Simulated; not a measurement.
# Ba4Bi4Rh2, r2SCAN with spin-orbit coupling: a self-consistent calculation at fixed positions

Program: an electronic-structure code (development build), plane waves with its own PAW datasets. The cell is a known structure type with other elements put in, at an estimated volume. It was generated, and needn't be a real material.

## Input

Lengths are in Å, energies in eV and positions fractional. Keys for the starting density, mixing and convergence are left out.

```yaml
crystal:
  lattice:
    - [0.0, 0.0, 7.109817]
    - [7.21892, -3.673513, 3.554908]
    - [7.21892, 3.673513, -3.554908]
  atoms:
    - { symbol: Ba, position: [0.29777, 0.06494, 0.66048] }
    - { symbol: Ba, position: [0.70223, 0.93506, 0.33952] }
    - { symbol: Ba, position: [0.20223, 0.66048, 0.06494] }
    - { symbol: Ba, position: [0.79777, 0.33952, 0.93506] }
    - { symbol: Bi, position: [0.29336, 0.81765, 0.40437] }
    - { symbol: Bi, position: [0.70664, 0.18235, 0.59563] }
    - { symbol: Bi, position: [0.20664, 0.40437, 0.81765] }
    - { symbol: Bi, position: [0.79336, 0.59563, 0.18235] }
    - { symbol: Rh, position: [0.25, 0.5, 0.5] }
    - { symbol: Rh, position: [0.75, 0.5, 0.5] }
kpoints:
  mp_grid: { grid: [4, 3, 3], shift: [0.5, 0.5, 0.5] }
magnetization:
  noncollinear: true
  spin_orbit: true
scf:
  occupations: { method: gaussian, width: 0.0422 }
hamiltonian:
  pseudopotentials: { kind: paw_fr }
  xc: r2scan
basis:
  ecutwfc: 500
```

## Result

- Free energy: -86137.4893 eV per cell, -8613.7489 eV per atom (its zero depends on the PAW datasets)
- Energy extrapolated to zero smearing: -86137.4850 eV per cell
- Valence electrons: 134
- k-points at the start of the run: 12
- Spin: spinor wavefunctions, with every site's spin moment under 0.01 μB

Electrons near each atom are the smooth valence density's integral over a sphere (radii in Å: Ba 1.40, Bi 1.40, Rh 1.40). The spheres may overlap, only waves up to 11 Å⁻¹ are summed, and the values aren't ionic charges.

| Atom | Electrons |
|---|---|
| Ba 1 | 7.35 |
| Ba 2 | 7.35 |
| Ba 3 | 7.35 |
| Ba 4 | 7.35 |
| Bi 5 | 12.99 |
| Bi 6 | 12.99 |
| Bi 7 | 12.99 |
| Bi 8 | 12.99 |
| Rh 9 | 16.10 |
| Rh 10 | 16.10 |

Long-wave Fourier components of the smooth valence density, as its integral over the cell times exp(-iG·r), in electrons:

| h k l | d, Å | Re | Im |
|---|---|---|---|
| 0 1 1 | 7.219 | 35.9 | 0.00 |
| 0 0 1 | 6.548 | -35.7 | 0.00 |
| 0 1 0 | 6.548 | -35.7 | 0.00 |
| 1 0 -2 | 4.170 | -19.8 | 0.00 |
| 1 1 1 | 4.170 | -19.8 | 0.00 |
| 1 2 0 | 4.170 | 19.8 | 0.00 |
| 1 -1 -1 | 4.170 | 19.8 | 0.00 |
| 0 1 2 | 4.026 | -25.5 | 0.00 |
| 0 2 1 | 4.026 | -25.5 | 0.00 |
| 0 1 -1 | 3.674 | -23.6 | 0.00 |
| 0 2 2 | 3.610 | -28.4 | 0.00 |
| 2 1 -1 | 3.555 | 31.0 | 0.00 |
| 0 0 2 | 3.274 | 19.6 | 0.00 |
| 0 2 0 | 3.274 | 19.6 | 0.00 |

This state isn't known to be the ground state.
